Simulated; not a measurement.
# V, a composed functional: a self-consistent calculation at fixed positions

Program: an electronic-structure code (development build), plane waves with its own PAW datasets. The system is an isolated atom, molecule or cluster in a periodic box.

## Input

Lengths are in Å, energies in eV and positions fractional. Keys for the starting density, mixing and convergence are left out.

```yaml
crystal:
  lattice:
    - [7.56111, 0.0, 0.0]
    - [0.0, 7.56111, 0.0]
    - [0.0, 0.0, 7.56111]
  atoms:
    - { symbol: V, position: [0.5, 0.5, 0.5], spin: 3.0 }
kpoints:
  mp_grid: { grid: [1, 1, 1], shift: [0.0, 0.0, 0.0] }
magnetization:
  spin_polarized: true
scf:
  occupations: { method: fermi_dirac }
hamiltonian:
  pseudopotentials: { kind: paw }
  xc: { exchange: { rpbe: 0.64, slater: 0.36 }, correlation: pbe }
basis:
  ecutwfc: 420
```

## Result

- Free energy: -2882.2828 eV per cell, -2882.2828 eV per atom (its zero depends on the PAW datasets)
- Energy extrapolated to zero smearing: -2882.1598 eV per cell
- Valence electrons: 13
- k-points at the start of the run: 1
- Spin: collinear
- Total spin moment of the cell: about 5.0 μB

Electrons near each atom are the smooth valence density's integral over a sphere (radii in Å: V 1.40). The spheres may overlap, only waves up to 11 Å⁻¹ are summed, and the values aren't ionic charges. The spin moments are the program's own, from other spheres that don't overlap.

| Atom | Electrons | Spin moment, μB |
|---|---|---|
| V 1 | 11.67 | 4.93 |

Long-wave Fourier components of the smooth valence density, as its integral over the cell times exp(-iG·r), in electrons:

| h k l | d, Å | Re | Im |
|---|---|---|---|
| 0 0 1 | 7.561 | -11.9 | 0.00 |
| 0 1 0 | 7.561 | -11.9 | 0.00 |
| 1 0 0 | 7.561 | -11.9 | 0.00 |
| 0 1 1 | 5.346 | 11.0 | 0.00 |
| 0 1 -1 | 5.346 | 11.0 | 0.00 |
| 1 0 1 | 5.346 | 11.0 | 0.00 |
| 1 0 -1 | 5.346 | 11.0 | 0.00 |
| 1 1 0 | 5.346 | 11.0 | 0.00 |
| 1 -1 0 | 5.346 | 11.0 | 0.00 |
| 1 1 1 | 4.365 | -10.3 | 0.00 |
| 1 1 -1 | 4.365 | -10.3 | 0.00 |
| 1 -1 1 | 4.365 | -10.3 | 0.00 |
| 1 -1 -1 | 4.365 | -10.3 | 0.00 |
| 0 0 2 | 3.781 | 9.68 | 0.00 |

This state isn't known to be the ground state.
